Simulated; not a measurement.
# Cd2Se2, r2SCAN: a self-consistent calculation at fixed positions

Program: an electronic-structure code (development build), plane waves with its own PAW datasets. The cell is strained, with displaced atoms. It was generated, and needn't be a real material.

## Input

Lengths are in Å, energies in eV and positions fractional. Keys for the starting density, mixing and convergence are left out.

```yaml
crystal:
  lattice:
    - [4.333745, -0.008144, -0.018936]
    - [-2.173925, 3.747246, -0.017558]
    - [-0.030915, -0.050946, 6.978568]
  atoms:
    - { symbol: Cd, position: [0.314776, 0.658908, 0.991556] }
    - { symbol: Cd, position: [0.647447, 0.337546, 0.504385] }
    - { symbol: Se, position: [0.329955, 0.658856, 0.366643] }
    - { symbol: Se, position: [0.667542, 0.341847, 0.884652] }
kpoints:
  mp_grid: { grid: [5, 5, 3], shift: [0.5, 0.5, 0.5] }
magnetization:
  spin_polarized: false
scf:
  occupations: { method: fermi_dirac }
  lower_state_search: "off"
hamiltonian:
  pseudopotentials: { kind: paw }
  xc: r2scan
basis:
  ecutwfc: 500
```

## Result

- Free energy: -27495.5820 eV per cell, -6873.8955 eV per atom (its zero depends on the PAW datasets)
- Energy extrapolated to zero smearing: -27495.5820 eV per cell
- Valence electrons: 72
- k-points at the start of the run: 38
- Spin: not polarised

Electrons near each atom are the smooth valence density's integral over a sphere (radii in Å: Cd 1.40, Se 1.40). The spheres may overlap, only waves up to 11 Å⁻¹ are summed, and the values aren't ionic charges.

| Atom | Electrons |
|---|---|
| Cd 1 | 18.77 |
| Cd 2 | 18.70 |
| Se 3 | 15.11 |
| Se 4 | 15.15 |

Long-wave Fourier components of the smooth valence density, as its integral over the cell times exp(-iG·r), in electrons:

| h k l | d, Å | Re | Im |
|---|---|---|---|
| 0 0 1 | 6.978 | 1.14 | 0.26 |
| 1 -1 0 | 3.757 | -25.7 | -1.63 |
| 1 0 0 | 3.744 | -27.3 | -1.89 |
| 0 1 0 | 3.743 | -29.6 | -0.15 |
| 0 0 2 | 3.489 | 29.4 | 24.5 |
| 1 0 -1 | 3.320 | 16.3 | -9.97 |
| 0 1 -1 | 3.318 | -14.2 | 10.5 |
| 1 -1 -1 | 3.308 | -17.1 | 10.6 |
| 1 -1 1 | 3.307 | 11.2 | 10.6 |
| 1 0 1 | 3.279 | -11.4 | -10.3 |
| 0 1 1 | 3.279 | 12.5 | 10.2 |
| 1 0 -2 | 2.572 | -13.8 | 10.1 |
| 0 1 -2 | 2.571 | -11.2 | 8.83 |
| 1 -1 -2 | 2.557 | -9.49 | 6.28 |

This state isn't known to be the ground state.
